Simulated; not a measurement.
# Sm2Sn6, a composed functional: a self-consistent calculation at fixed positions

Program: an electronic-structure code (development build), plane waves with its own PAW datasets. The cell matches entry 1541118 of the Crystallography Open Database, at 1.013 times its volume per atom.

## Input

Lengths are in Å, energies in eV and positions fractional. Keys for the starting density, mixing and convergence are left out.

```yaml
crystal:
  lattice:
    - [4.69746579, 0.0, 4.69746579]
    - [0.0, 4.69746579, 0.0]
    - [4.69746579, 0.0, -4.69746579]
  symmetry: { detect: false, time_reversal: true }
  atoms:
    - { symbol: Sm, position: [0.0, 0.0, 0.0], spin: 5.0 }
    - { symbol: Sm, position: [0.5, 0.0, 0.5], spin: 5.0 }
    - { symbol: Sn, position: [0.25, 0.5, 0.75] }
    - { symbol: Sn, position: [0.75, 0.5, 0.25] }
    - { symbol: Sn, position: [0.0, 0.0, 0.5] }
    - { symbol: Sn, position: [0.5, 0.0, 0.0] }
    - { symbol: Sn, position: [0.25, 0.5, 0.25] }
    - { symbol: Sn, position: [0.75, 0.5, 0.75] }
kpoints:
  mp_grid: { grid: [3, 4, 3], shift: [0.0, 0.0, 0.0] }
magnetization:
  spin_polarized: true
scf:
  occupations: { method: gaussian, width: 0.1825 }
  lower_state_search: standard
hamiltonian:
  pseudopotentials: { kind: paw }
  xc:
    exchange: { pbe: { weight: 1.0, kappa: 0.55, mu: 0.1441 } }
    correlation: { pbe: 1.0 }
basis:
  ecutwfc: 420
```

## Result

- Free energy: -52044.0030 eV per cell, -6505.5004 eV per atom (its zero depends on the PAW datasets)
- Energy extrapolated to zero smearing: -52043.8662 eV per cell
- Valence electrons: 116
- k-points at the start of the run: 19
- Spin: collinear
- Total spin moment of the cell: about 0.0 μB

Electrons near each atom are the smooth valence density's integral over a sphere (radii in Å: Sm 1.40, Sn 1.40). The spheres may overlap, only waves up to 11 Å⁻¹ are summed, and the values aren't ionic charges. The spin moments are the program's own, from other spheres that don't overlap.

| Atom | Electrons | Spin moment, μB |
|---|---|---|
| Sm 1 | 13.81 | 5.65 |
| Sm 2 | 13.81 | -5.65 |
| Sn 3 | 12.21 | 0.00 |
| Sn 4 | 12.21 | 0.00 |
| Sn 5 | 12.21 | 0.00 |
| Sn 6 | 12.21 | 0.00 |
| Sn 7 | 12.21 | 0.00 |
| Sn 8 | 12.21 | 0.00 |

Long-wave Fourier components of the smooth valence density, as its integral over the cell times exp(-iG·r), in electrons:

| h k l | d, Å | Re | Im |
|---|---|---|---|
| 0 1 0 | 4.697 | 2.34 | 0.00 |
| 1 0 1 | 4.697 | 2.34 | 0.00 |
| 1 0 -1 | 4.697 | 2.34 | 0.00 |
| 0 0 2 | 3.322 | 1.32 | 0.00 |
| 1 1 1 | 3.322 | 1.33 | 0.00 |
| 1 1 -1 | 3.322 | 1.33 | 0.00 |
| 1 -1 1 | 3.322 | 1.33 | 0.00 |
| 1 -1 -1 | 3.322 | 1.33 | 0.00 |
| 2 0 0 | 3.322 | 1.32 | 0.00 |
| 0 1 2 | 2.712 | 60.0 | 0.00 |
| 0 1 -2 | 2.712 | 60.0 | 0.00 |
| 2 1 0 | 2.712 | 60.0 | 0.00 |
| 2 -1 0 | 2.712 | 60.0 | 0.00 |
| 0 2 0 | 2.349 | 51.3 | 0.00 |

This state isn't known to be the ground state. An open f shell has many self-consistent states, and a run often ends in a higher one.
